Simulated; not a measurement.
# Ba2I2F2, r2SCAN: a self-consistent calculation at fixed positions

Program: an electronic-structure code (development build), plane waves with its own PAW datasets. The cell is a slab in vacuum. It was generated, and needn't be a real material.

## Input

Lengths are in Å, energies in eV and positions fractional. Keys for the starting density, mixing and convergence are left out.

```yaml
crystal:
  lattice:
    - [4.796892, 0.0, 0.0]
    - [-0.180593, -7.979962, 0.0]
    - [0.0, 0.0, 19.36689903]
  atoms:
    - { symbol: Ba, position: [0.228666, 0.174538, 0.55963154] }
    - { symbol: Ba, position: [0.738467, 0.828417, 0.44075383] }
    - { symbol: I, position: [0.234715, 0.655231, 0.56110682] }
    - { symbol: I, position: [0.753274, 0.347277, 0.43924108] }
    - { symbol: F, position: [0.72352, 0.001684, 0.5604866] }
    - { symbol: F, position: [0.238579, 0.996801, 0.43889319] }
kpoints:
  mp_grid: { grid: [4, 3, 1], shift: [0.0, 0.0, 0.0] }
magnetization:
  spin_polarized: false
scf:
  occupations: { method: gaussian, width: 0.0276 }
  lower_state_search: "off"
hamiltonian:
  pseudopotentials: { kind: paw }
  xc: r2scan
efield:
  axis: 3
  dipole_correction: true
  amplitude: -0.195
basis:
  ecutwfc: 500
```

## Result

- Free energy: -28615.5042 eV per cell, -4769.2507 eV per atom (its zero depends on the PAW datasets)
- Energy extrapolated to zero smearing: -28615.5042 eV per cell
- Valence electrons: 68
- k-points at the start of the run: 7
- Spin: not polarised

Electrons near each atom are the smooth valence density's integral over a sphere (radii in Å: Ba 1.40, I 1.40, F 0.96). The spheres may overlap, only waves up to 11 Å⁻¹ are summed, and the values aren't ionic charges.

| Atom | Electrons |
|---|---|
| Ba 1 | 7.27 |
| Ba 2 | 7.27 |
| I 3 | 15.12 |
| I 4 | 15.12 |
| F 5 | 6.69 |
| F 6 | 6.69 |

Long-wave Fourier components of the smooth valence density, as its integral over the cell times exp(-iG·r), in electrons:

| h k l | d, Å | Re | Im |
|---|---|---|---|
| 0 0 1 | 19.367 | -62.1 | 0.07 |
| 0 0 2 | 9.683 | 46.2 | -0.10 |
| 0 1 0 | 7.980 | 3.36 | 0.15 |
| 0 1 1 | 7.378 | -7.97 | -0.14 |
| 0 1 -1 | 7.378 | 1.65 | -0.11 |
| 0 0 3 | 6.456 | -24.7 | 0.06 |
| 0 1 2 | 6.158 | 11.2 | 0.07 |
| 0 1 -2 | 6.158 | -6.08 | 0.06 |
| 0 1 3 | 5.019 | -12.4 | 0.02 |
| 0 1 -3 | 5.019 | 9.27 | -0.03 |
| 0 0 4 | 4.842 | 2.68 | 0.00 |
| 1 0 0 | 4.796 | 1.35 | 0.02 |
| 1 0 1 | 4.655 | 8.22 | 0.19 |
| 1 0 -1 | 4.655 | -10.7 | -0.29 |

This state isn't known to be the ground state.
